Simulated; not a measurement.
# HgSnCu2S4Ni, PBE: a self-consistent calculation at fixed positions

Program: an electronic-structure code (development build), plane waves with its own PAW datasets. The cell is a crystal's, with a point defect. It was generated, and needn't be a real material.

## Input

Lengths are in Å, energies in eV and positions fractional. Keys for the starting density, mixing and convergence are left out.

```yaml
crystal:
  lattice:
    - [0.022476, 5.737016, 0.071452]
    - [5.448932, 0.022476, -0.084872]
    - [2.818297, 2.810212, -5.655845]
  atoms:
    - { symbol: Hg, position: [0.005118, 0.996418, 0.996058] }
    - { symbol: Sn, position: [0.502367, 0.5104, 0.992944] }
    - { symbol: Cu, position: [0.245066, 0.743184, 0.497752] }
    - { symbol: Cu, position: [0.740562, 0.234744, 0.508807] }
    - { symbol: S, position: [0.601984, 0.605827, 0.272798] }
    - { symbol: S, position: [0.39423, 0.873327, 0.733245] }
    - { symbol: S, position: [0.119286, 0.126025, 0.274373] }
    - { symbol: S, position: [0.873058, 0.406236, 0.721229] }
    - { symbol: Ni, position: [0.448479, 0.020577, 0.01421] }
kpoints:
  mp_grid: { grid: [4, 4, 3], shift: [0.5, 0.0, 0.5] }
magnetization:
  spin_polarized: false
scf:
  occupations: { method: gaussian, width: 0.0825 }
  lower_state_search: "off"
hamiltonian:
  pseudopotentials: { kind: paw }
  xc: pbe
basis:
  ecutwfc: 420
```

## Result

- Free energy: -42536.3902 eV per cell, -4726.2656 eV per atom (its zero depends on the PAW datasets)
- Energy extrapolated to zero smearing: -42536.3901 eV per cell
- Valence electrons: 114
- k-points at the start of the run: 24
- Spin: not polarised

Electrons near each atom are the smooth valence density's integral over a sphere (radii in Å: Hg 1.40, Sn 1.40, Cu 1.40, S 1.32, Ni 1.38). The spheres may overlap, only waves up to 11 Å⁻¹ are summed, and the values aren't ionic charges.

| Atom | Electrons |
|---|---|
| Hg 1 | 18.63 |
| Sn 2 | 12.43 |
| Cu 3 | 18.58 |
| Cu 4 | 18.57 |
| S 5 | 5.39 |
| S 6 | 5.50 |
| S 7 | 5.45 |
| S 8 | 5.40 |
| Ni 9 | 17.68 |

Long-wave Fourier components of the smooth valence density, as its integral over the cell times exp(-iG·r), in electrons:

| h k l | d, Å | Re | Im |
|---|---|---|---|
| 0 0 1 | 5.646 | 7.58 | 0.16 |
| 1 0 0 | 5.166 | -11.0 | -5.52 |
| 1 0 1 | 5.063 | -11.8 | -4.57 |
| 0 1 1 | 4.965 | 20.7 | -2.49 |
| 0 1 0 | 4.849 | 21.3 | -0.68 |
| 1 1 1 | 3.967 | -22.3 | -4.78 |
| 1 -1 0 | 3.933 | -21.0 | -6.27 |
| 1 -1 -1 | 3.288 | 39.6 | 3.34 |
| 1 1 2 | 3.253 | 37.8 | 14.3 |
| 1 1 0 | 3.238 | 37.8 | -11.7 |
| 1 0 -1 | 3.183 | -6.41 | -5.87 |
| 1 -1 1 | 3.170 | 38.4 | -17.1 |
| 0 1 2 | 3.141 | 17.1 | -3.43 |
| 1 0 2 | 3.111 | -6.52 | -2.64 |

This state isn't known to be the ground state.
